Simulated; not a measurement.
# C2PtRb2, PBE: a self-consistent calculation at fixed positions

Program: an electronic-structure code (development build), plane waves with its own PAW datasets. The cell is strained, with displaced atoms. It was generated, and needn't be a real material.

## Input

Lengths are in Å, energies in eV and positions fractional. Keys for the starting density, mixing and convergence are left out.

```yaml
crystal:
  lattice:
    - [5.240972, 0.103646, 0.059171]
    - [-2.530726, 4.525937, 0.027512]
    - [0.057581, 0.064159, 5.292183]
  atoms:
    - { symbol: C, position: [0.982864, 0.957991, 0.376061] }
    - { symbol: C, position: [0.009779, 0.998159, 0.619156] }
    - { symbol: Pt, position: [0.991483, 0.002288, 0.007011] }
    - { symbol: Rb, position: [0.364377, 0.671485, 0.256763] }
    - { symbol: Rb, position: [0.664295, 0.309568, 0.73435] }
kpoints:
  mp_grid: { grid: [4, 4, 4], shift: [0.0, 0.0, 0.0] }
magnetization:
  spin_polarized: false
scf:
  occupations: { method: fermi_dirac }
  lower_state_search: "off"
hamiltonian:
  pseudopotentials: { kind: paw }
  xc: pbe
basis:
  ecutwfc: 420
```

## Result

- Free energy: -19559.5969 eV per cell, -3911.9194 eV per atom (its zero depends on the PAW datasets)
- Energy extrapolated to zero smearing: -19559.5965 eV per cell
- Valence electrons: 44
- k-points at the start of the run: 36
- Spin: not polarised

Electrons near each atom are the smooth valence density's integral over a sphere (radii in Å: C 1.06, Pt 1.40, Rb 1.40). The spheres may overlap, only waves up to 11 Å⁻¹ are summed, and the values aren't ionic charges.

| Atom | Electrons |
|---|---|
| C 1 | 4.25 |
| C 2 | 4.18 |
| Pt 3 | 17.25 |
| Rb 4 | 7.50 |
| Rb 5 | 7.49 |

Long-wave Fourier components of the smooth valence density, as its integral over the cell times exp(-iG·r), in electrons:

| h k l | d, Å | Re | Im |
|---|---|---|---|
| 0 0 1 | 5.290 | 9.40 | -0.77 |
| 1 0 0 | 4.623 | 13.8 | 1.59 |
| 0 1 0 | 4.574 | 15.7 | 0.36 |
| 1 -1 0 | 4.471 | 14.8 | 1.13 |
| 1 0 1 | 3.536 | 1.11 | 0.45 |
| 0 1 1 | 3.502 | 18.3 | -0.43 |
| 1 0 -1 | 3.429 | 16.2 | 0.20 |
| 1 -1 1 | 3.426 | 17.0 | -0.37 |
| 0 1 -1 | 3.420 | -0.65 | -0.44 |
| 1 -1 -1 | 3.404 | 0.35 | 3.26 |
| 1 1 0 | 2.681 | 20.4 | 0.80 |
| 0 0 2 | 2.645 | 2.93 | -1.24 |
| 2 -1 0 | 2.619 | 19.6 | -0.80 |
| 1 -2 0 | 2.592 | 19.3 | -1.55 |

This state isn't known to be the ground state.
